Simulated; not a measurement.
# P2Ni2Y, PBE: a self-consistent calculation at fixed positions

Program: an electronic-structure code (development build), plane waves with its own PAW datasets. The cell matches entry 1538586 of the Crystallography Open Database, at 1.008 times its volume per atom.

## Input

Lengths are in Å, energies in eV and positions fractional. Keys for the starting density, mixing and convergence are left out.

```yaml
crystal:
  lattice:
    - [0.0, 3.869239, 0.0]
    - [3.869239, 0.0, 0.0]
    - [1.93462, 1.93462, -4.67838]
  atoms:
    - { symbol: P, position: [0.375, 0.375, 0.25] }
    - { symbol: P, position: [0.625, 0.625, 0.75] }
    - { symbol: Ni, position: [0.75, 0.25, 0.5] }
    - { symbol: Ni, position: [0.25, 0.75, 0.5] }
    - { symbol: "Y", position: [0.0, 0.0, 0.0] }
kpoints:
  mp_grid: { grid: [5, 5, 4], shift: [0.0, 0.0, 0.0] }
magnetization:
  spin_polarized: false
scf:
  occupations: { method: fermi_dirac }
  lower_state_search: "off"
hamiltonian:
  pseudopotentials: { kind: paw }
  xc: pbe
basis:
  ecutwfc: 420
```

## Result

- Free energy: -17044.6565 eV per cell, -3408.9313 eV per atom (its zero depends on the PAW datasets)
- Energy extrapolated to zero smearing: -17044.6246 eV per cell
- Valence electrons: 57
- k-points at the start of the run: 33
- Spin: not polarised

Electrons near each atom are the smooth valence density's integral over a sphere (radii in Å: P 1.39, Ni 1.38, Y 1.40). The spheres may overlap, only waves up to 11 Å⁻¹ are summed, and the values aren't ionic charges.

| Atom | Electrons |
|---|---|
| P 1 | 5.05 |
| P 2 | 5.05 |
| Ni 3 | 18.24 |
| Ni 4 | 18.24 |
| Y 5 | 9.01 |

Long-wave Fourier components of the smooth valence density, as its integral over the cell times exp(-iG·r), in electrons:

| h k l | d, Å | Re | Im |
|---|---|---|---|
| 0 0 1 | 4.678 | -24.0 | 0.00 |
| 0 1 0 | 3.576 | 2.89 | 0.00 |
| 1 0 0 | 3.576 | 2.89 | 0.00 |
| 0 1 1 | 3.576 | 2.89 | 0.00 |
| 1 0 1 | 3.576 | 2.89 | 0.00 |
| 1 1 1 | 2.736 | -18.6 | 0.00 |
| 1 -1 0 | 2.736 | -18.6 | 0.00 |
| 0 1 2 | 2.428 | 5.32 | 0.00 |
| 0 1 -1 | 2.428 | 5.32 | 0.00 |
| 1 0 2 | 2.428 | 5.32 | 0.00 |
| 1 0 -1 | 2.428 | 5.32 | 0.00 |
| 1 1 0 | 2.362 | 27.5 | 0.00 |
| 1 -1 1 | 2.362 | 27.5 | 0.00 |
| 1 -1 -1 | 2.362 | 27.5 | 0.00 |

This state isn't known to be the ground state.
